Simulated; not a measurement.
# Au8Pb2, a composed functional: a self-consistent calculation at fixed positions

Program: an electronic-structure code (development build), plane waves with its own PAW datasets. The cell is a known structure type with other elements put in, then strained and with its atoms displaced. It was generated, and needn't be a real material.

## Input

Lengths are in Å, energies in eV and positions fractional. Keys for the starting density, mixing and convergence are left out.

```yaml
crystal:
  lattice:
    - [3.029323, 4.648914, 3.508666]
    - [6.506701, -0.005378, -0.006093]
    - [-3.037026, 4.657808, -3.513822]
  atoms:
    - { symbol: Au, position: [0.621807, 0.854424, 0.742991] }
    - { symbol: Au, position: [0.24315, 0.630533, 0.120512] }
    - { symbol: Au, position: [0.381132, 0.128085, 0.245207] }
    - { symbol: Au, position: [0.758897, 0.368421, 0.879172] }
    - { symbol: Pb, position: [0.368723, 0.761035, 0.884802] }
    - { symbol: Pb, position: [0.611261, 0.252736, 0.125354] }
    - { symbol: Au, position: [0.493507, 0.997655, 0.492757] }
    - { symbol: Au, position: [0.998588, 0.509379, 0.005743] }
    - { symbol: Au, position: [0.991345, 0.504855, 0.493157] }
    - { symbol: Au, position: [0.020151, 0.99478, 0.49587] }
kpoints:
  mp_grid: { grid: [3, 4, 3], shift: [0.0, 0.0, 0.5] }
magnetization:
  spin_polarized: false
scf:
  occupations: { method: gaussian, width: 0.0181 }
  lower_state_search: "off"
hamiltonian:
  pseudopotentials: { kind: paw }
  xc: { exchange: r2scan, correlation: pbe }
basis:
  ecutwfc: 500
```

## Result

- Free energy: -129112.5798 eV per cell, -12911.2580 eV per atom (its zero depends on the PAW datasets)
- Energy extrapolated to zero smearing: -129112.5791 eV per cell
- Valence electrons: 180
- k-points at the start of the run: 19
- Spin: not polarised

Electrons near each atom are the smooth valence density's integral over a sphere (radii in Å: Au 1.40, Pb 1.40). The spheres may overlap, only waves up to 11 Å⁻¹ are summed, and the values aren't ionic charges.

| Atom | Electrons |
|---|---|
| Au 1 | 18.70 |
| Au 2 | 18.94 |
| Au 3 | 18.83 |
| Au 4 | 18.64 |
| Pb 5 | 12.57 |
| Pb 6 | 12.56 |
| Au 7 | 18.53 |
| Au 8 | 18.80 |
| Au 9 | 18.13 |
| Au 10 | 18.13 |

Long-wave Fourier components of the smooth valence density, as its integral over the cell times exp(-iG·r), in electrons:

| h k l | d, Å | Re | Im |
|---|---|---|---|
| 0 0 1 | 5.612 | 7.15 | -2.96 |
| 1 0 0 | 5.606 | -5.83 | -2.50 |
| 0 1 -1 | 5.330 | -24.6 | -0.26 |
| 1 1 0 | 5.321 | -26.9 | -3.23 |
| 0 1 0 | 4.928 | -0.29 | 3.18 |
| 1 0 1 | 4.653 | -41.8 | 0.45 |
| 1 1 -1 | 4.625 | -2.76 | 1.85 |
| 1 0 -1 | 3.514 | 20.1 | -0.23 |
| 1 -1 1 | 3.384 | -45.3 | 3.36 |
| 1 1 1 | 3.382 | 45.2 | 4.12 |
| 0 1 -2 | 3.284 | -19.7 | 0.72 |
| 2 1 0 | 3.277 | 22.3 | -2.79 |
| 1 2 -1 | 3.247 | -22.9 | -0.05 |
| 0 1 1 | 3.006 | -51.0 | -1.05 |

This state isn't known to be the ground state.
